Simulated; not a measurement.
# TiF6Rb2K, a composed functional: a self-consistent calculation at fixed positions

Program: an electronic-structure code (development build), plane waves with its own PAW datasets. The cell is a known structure type with other elements put in, at an estimated volume. It was generated, and needn't be a real material.

## Input

Lengths are in Å, energies in eV and positions fractional. Keys for the starting density, mixing and convergence are left out.

```yaml
crystal:
  lattice:
    - [0.0, 4.46597987, 4.46597987]
    - [4.46597987, 0.0, 4.46597987]
    - [4.46597987, 4.46597987, 0.0]
  atoms:
    - { symbol: Ti, position: [0.0, 0.0, 0.0] }
    - { symbol: F, position: [0.7843, 0.2157, 0.2157] }
    - { symbol: F, position: [0.2157, 0.7843, 0.2157] }
    - { symbol: F, position: [0.2157, 0.7843, 0.7843] }
    - { symbol: F, position: [0.7843, 0.2157, 0.7843] }
    - { symbol: F, position: [0.2157, 0.2157, 0.7843] }
    - { symbol: F, position: [0.7843, 0.7843, 0.2157] }
    - { symbol: Rb, position: [0.25, 0.25, 0.25] }
    - { symbol: Rb, position: [0.75, 0.75, 0.75] }
    - { symbol: K, position: [0.5, 0.5, 0.5] }
kpoints:
  mp_grid: { grid: [4, 4, 4], shift: [0.0, 0.0, 0.0] }
magnetization:
  spin_polarized: false
scf:
  occupations: { method: gaussian, width: 0.0188 }
  lower_state_search: "off"
hamiltonian:
  pseudopotentials: { kind: paw }
  xc: { exchange: { slater: 0.76, b88: 0.24 }, correlation: vwn5 }
basis:
  ecutwfc: 420
```

## Result

- Free energy: -15209.9597 eV per cell, -1520.9960 eV per atom (its zero depends on the PAW datasets)
- Energy extrapolated to zero smearing: -15209.9560 eV per cell
- Valence electrons: 81
- k-points at the start of the run: 8
- Spin: not polarised

Electrons near each atom are the smooth valence density's integral over a sphere (radii in Å: Ti 1.40, F 0.96, Rb 1.40, K 1.40). The spheres may overlap, only waves up to 11 Å⁻¹ are summed, and the values aren't ionic charges.

| Atom | Electrons |
|---|---|
| Ti 1 | 12.08 |
| F 2 | 6.72 |
| F 3 | 6.72 |
| F 4 | 6.72 |
| F 5 | 6.72 |
| F 6 | 6.72 |
| F 7 | 6.72 |
| Rb 8 | 7.44 |
| Rb 9 | 7.44 |
| K 10 | 7.92 |

Long-wave Fourier components of the smooth valence density, as its integral over the cell times exp(-iG·r), in electrons:

| h k l | d, Å | Re | Im |
|---|---|---|---|
| 0 0 1 | 5.157 | 11.0 | 0.00 |
| 0 1 0 | 5.157 | 11.0 | 0.00 |
| 1 0 0 | 5.157 | 11.0 | 0.00 |
| 1 1 1 | 5.157 | 11.0 | 0.00 |
| 0 1 1 | 4.466 | 17.6 | 0.00 |
| 1 0 1 | 4.466 | 17.6 | 0.00 |
| 1 1 0 | 4.466 | 17.6 | 0.00 |
| 0 1 -1 | 3.158 | 12.4 | 0.00 |
| 1 0 -1 | 3.158 | 12.4 | 0.00 |
| 1 1 2 | 3.158 | 12.4 | 0.00 |
| 1 2 1 | 3.158 | 12.4 | 0.00 |
| 1 -1 0 | 3.158 | 12.4 | 0.00 |
| 2 1 1 | 3.158 | 12.4 | 0.00 |
| 1 2 2 | 2.693 | 0.26 | 0.00 |

This state isn't known to be the ground state.
